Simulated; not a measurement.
# FeF6Sn, r2SCAN: a self-consistent calculation at fixed positions

Program: an electronic-structure code (development build), plane waves with its own PAW datasets. The cell is a known structure type with other elements put in, at an estimated volume. It was generated, and needn't be a real material.

## Input

Lengths are in Å, energies in eV and positions fractional. Keys for the starting density, mixing and convergence are left out.

```yaml
crystal:
  lattice:
    - [5.16052004, 0.0, 0.0]
    - [-2.58026002, 4.46914272, 0.0]
    - [-2.58026002, 1.48971391, 4.55139864]
  atoms:
    - { symbol: Fe, position: [0.5, 0.5, 0.5] }
    - { symbol: F, position: [0.421, 0.981, 0.249] }
    - { symbol: F, position: [0.019, 0.191, 0.249] }
    - { symbol: F, position: [0.809, 0.579, 0.249] }
    - { symbol: F, position: [0.579, 0.019, 0.751] }
    - { symbol: F, position: [0.981, 0.809, 0.751] }
    - { symbol: F, position: [0.191, 0.421, 0.751] }
    - { symbol: Sn, position: [0.0, 0.0, 0.0] }
kpoints:
  mp_grid: { grid: [4, 4, 4], shift: [0.0, 0.0, 0.5] }
magnetization:
  spin_polarized: false
scf:
  occupations: { method: cold, width: 0.0809 }
  lower_state_search: "off"
hamiltonian:
  pseudopotentials: { kind: paw }
  xc: r2scan
basis:
  ecutwfc: 500
```

## Result

- Free energy: -15381.7423 eV per cell, -1922.7178 eV per atom (its zero depends on the PAW datasets)
- Energy extrapolated to zero smearing: -15381.7423 eV per cell
- Valence electrons: 72
- k-points at the start of the run: 12
- Spin: not polarised

Electrons near each atom are the smooth valence density's integral over a sphere (radii in Å: Fe 1.40, F 0.96, Sn 1.40). The spheres may overlap, only waves up to 11 Å⁻¹ are summed, and the values aren't ionic charges.

| Atom | Electrons |
|---|---|
| Fe 1 | 14.56 |
| F 2 | 6.73 |
| F 3 | 6.73 |
| F 4 | 6.73 |
| F 5 | 6.73 |
| F 6 | 6.73 |
| F 7 | 6.73 |
| Sn 8 | 12.95 |

Long-wave Fourier components of the smooth valence density, as its integral over the cell times exp(-iG·r), in electrons:

| h k l | d, Å | Re | Im |
|---|---|---|---|
| 0 0 1 | 4.551 | -2.68 | 0.00 |
| 0 1 0 | 4.247 | 2.98 | 0.00 |
| 1 0 0 | 4.247 | 2.98 | 0.00 |
| 1 -1 -1 | 4.247 | 2.98 | 0.00 |
| 0 1 1 | 3.739 | 17.6 | 0.00 |
| 1 -1 0 | 3.739 | 17.6 | 0.00 |
| 1 0 -1 | 3.739 | 17.6 | 0.00 |
| 0 1 -1 | 2.713 | 21.5 | 0.00 |
| 1 0 1 | 2.713 | 21.5 | 0.00 |
| 1 -1 -2 | 2.713 | 21.5 | 0.00 |
| 1 1 0 | 2.580 | 4.11 | 0.00 |
| 1 -2 -1 | 2.580 | 4.11 | 0.00 |
| 2 -1 -1 | 2.580 | 4.11 | 0.00 |
| 0 1 2 | 2.330 | -7.73 | 0.00 |

This state isn't known to be the ground state.
